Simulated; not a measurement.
# Ge2Mn6C, r2SCAN +U: a self-consistent calculation at fixed positions

Program: an electronic-structure code (development build), plane waves with its own PAW datasets. The cell is a crystal's, with a point defect. It was generated, and needn't be a real material.

## Input

Lengths are in Å, energies in eV and positions fractional. Keys for the starting density, mixing and convergence are left out.

```yaml
crystal:
  lattice:
    - [0.004138, 5.497457, 0.009824]
    - [5.519144, 0.004138, 0.002884]
    - [2.759479, 2.743431, -4.122635]
  atoms:
    - { symbol: Ge, position: [0.731575, 0.24975, 0.5075] }
    - { symbol: Ge, position: [0.244711, 0.77986, 0.458529] }
    - { symbol: Mn, position: [0.703704, 0.155392, 0.022293] }
    - { symbol: Mn, position: [0.265766, 0.3236, 0.951366] }
    - { symbol: Mn, position: [0.291388, 0.781774, 0.993331] }
    - { symbol: Mn, position: [0.756008, 0.676583, 0.030409] }
    - { symbol: C, position: [0.967797, 0.982057, 0.017322] }
    - { symbol: Mn, position: [0.276862, 0.272639, 0.455199] }
    - { symbol: Mn, position: [0.745997, 0.763208, 0.481987] }
kpoints:
  mp_grid: { grid: [4, 4, 4], shift: [0.5, 0.0, 0.0] }
magnetization:
  spin_polarized: false
scf:
  occupations: { method: fermi_dirac }
  lower_state_search: "off"
hamiltonian:
  pseudopotentials: { kind: paw }
  xc: r2scan
  hubbard:
    projectors: all-electron-ortho-atomic
    sites: [{ species: C, l: p, u_eff: 5.02 }]
total_charge: 1
basis:
  ecutwfc: 500
```

## Result

- Free energy: -32283.7299 eV per cell, -3587.0811 eV per atom (its zero depends on the PAW datasets)
- Energy extrapolated to zero smearing: -32283.4259 eV per cell
- Valence electrons: 121
- k-points at the start of the run: 32
- Spin: not polarised

Electrons near each atom are the smooth valence density's integral over a sphere (radii in Å: Ge 1.40, Mn 1.40, C 1.06). The spheres may overlap, only waves up to 11 Å⁻¹ are summed, and the values aren't ionic charges.

| Atom | Electrons |
|---|---|
| Ge 1 | 12.90 |
| Ge 2 | 12.94 |
| Mn 3 | 14.97 |
| Mn 4 | 14.21 |
| Mn 5 | 14.49 |
| Mn 6 | 14.50 |
| C 7 | 4.13 |
| Mn 8 | 14.25 |
| Mn 9 | 14.54 |

Eigenvalues of the Hubbard occupation matrices (for one spin):

- C 7 2p: 0.57 0.57 0.59

Long-wave Fourier components of the smooth valence density, as its integral over the cell times exp(-iG·r), in electrons:

| h k l | d, Å | Re | Im |
|---|---|---|---|
| 0 1 0 | 4.591 | 2.90 | 2.20 |
| 0 1 1 | 4.586 | 5.36 | 0.73 |
| 1 0 0 | 4.584 | -8.03 | 0.73 |
| 1 0 1 | 4.569 | 1.70 | -0.02 |
| 0 0 1 | 4.129 | 4.93 | -7.36 |
| 1 1 1 | 3.898 | 1.32 | 2.51 |
| 1 -1 0 | 3.892 | 3.29 | 0.42 |
| 1 1 0 | 2.839 | -1.15 | 8.63 |
| 1 -1 -1 | 2.835 | 0.97 | 4.94 |
| 1 1 2 | 2.830 | -1.68 | 0.71 |
| 1 -1 1 | 2.830 | -3.10 | 4.54 |
| 0 2 1 | 2.760 | 10.8 | -7.74 |
| 2 0 1 | 2.749 | 2.44 | 8.23 |
| 1 0 -1 | 2.465 | -3.21 | -0.21 |

This state isn't known to be the ground state.
